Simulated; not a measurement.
# Ti2O4, revPBE: a self-consistent calculation at fixed positions

Program: an electronic-structure code (development build), plane waves with its own PAW datasets. The cell is strained, with displaced atoms. It was generated, and needn't be a real material.

## Input

Lengths are in Å, energies in eV and positions fractional. Keys for the starting density, mixing and convergence are left out.

```yaml
crystal:
  lattice:
    - [-1.95248377, 1.96220493, 4.81343444]
    - [1.85636495, -1.78431703, 4.70452324]
    - [1.9784362, 1.81026946, -4.7427282]
  atoms:
    - { symbol: Ti, position: [0.0091655, 0.98088247, 0.994301] }
    - { symbol: Ti, position: [0.75139983, 0.25610834, 0.5137354] }
    - { symbol: O, position: [0.17776191, 0.20065042, 0.02326364] }
    - { symbol: O, position: [0.93665679, 0.4195776, 0.49015507] }
    - { symbol: O, position: [0.57603463, 0.07740539, 0.50933786] }
    - { symbol: O, position: [0.80715426, 0.7882748, 0.94979307] }
kpoints:
  mp_grid: { grid: [5, 5, 7], shift: [0.0, 0.5, 0.5] }
magnetization:
  spin_polarized: false
scf:
  occupations: { method: gaussian, width: 0.1067 }
  lower_state_search: "off"
hamiltonian:
  pseudopotentials: { kind: paw }
  xc: revpbe
basis:
  ecutwfc: 420
```

## Result

- Free energy: -7284.3735 eV per cell, -1214.0623 eV per atom (its zero depends on the PAW datasets)
- Energy extrapolated to zero smearing: -7284.3735 eV per cell
- Valence electrons: 48
- k-points at the start of the run: 88
- Spin: not polarised

Electrons near each atom are the smooth valence density's integral over a sphere (radii in Å: Ti 1.40, O 0.95). The spheres may overlap, only waves up to 11 Å⁻¹ are summed, and the values aren't ionic charges.

| Atom | Electrons |
|---|---|
| Ti 1 | 12.99 |
| Ti 2 | 12.93 |
| O 3 | 5.91 |
| O 4 | 5.85 |
| O 5 | 5.94 |
| O 6 | 5.92 |

Long-wave Fourier components of the smooth valence density, as its integral over the cell times exp(-iG·r), in electrons:

| h k l | d, Å | Re | Im |
|---|---|---|---|
| 1 1 -1 | 4.756 | 0.35 | -0.32 |
| 1 0 -1 | 3.581 | 14.5 | -12.7 |
| 1 0 0 | 3.551 | 12.2 | 12.0 |
| 0 1 0 | 3.531 | 10.3 | -11.7 |
| 0 1 -1 | 3.461 | 12.2 | 12.5 |
| 0 0 1 | 2.708 | -0.22 | 1.53 |
| 1 -1 0 | 2.669 | -0.15 | -0.83 |
| 2 1 -1 | 2.473 | -0.82 | 0.99 |
| 2 1 -2 | 2.468 | -3.06 | -1.49 |
| 1 2 -1 | 2.419 | -1.42 | -0.97 |
| 1 2 -2 | 2.383 | -0.98 | 2.53 |
| 2 2 -2 | 2.378 | 8.34 | 0.84 |
| 2 0 -1 | 2.369 | 2.77 | -0.09 |
| 1 1 0 | 2.366 | 1.42 | -0.26 |

This state isn't known to be the ground state.
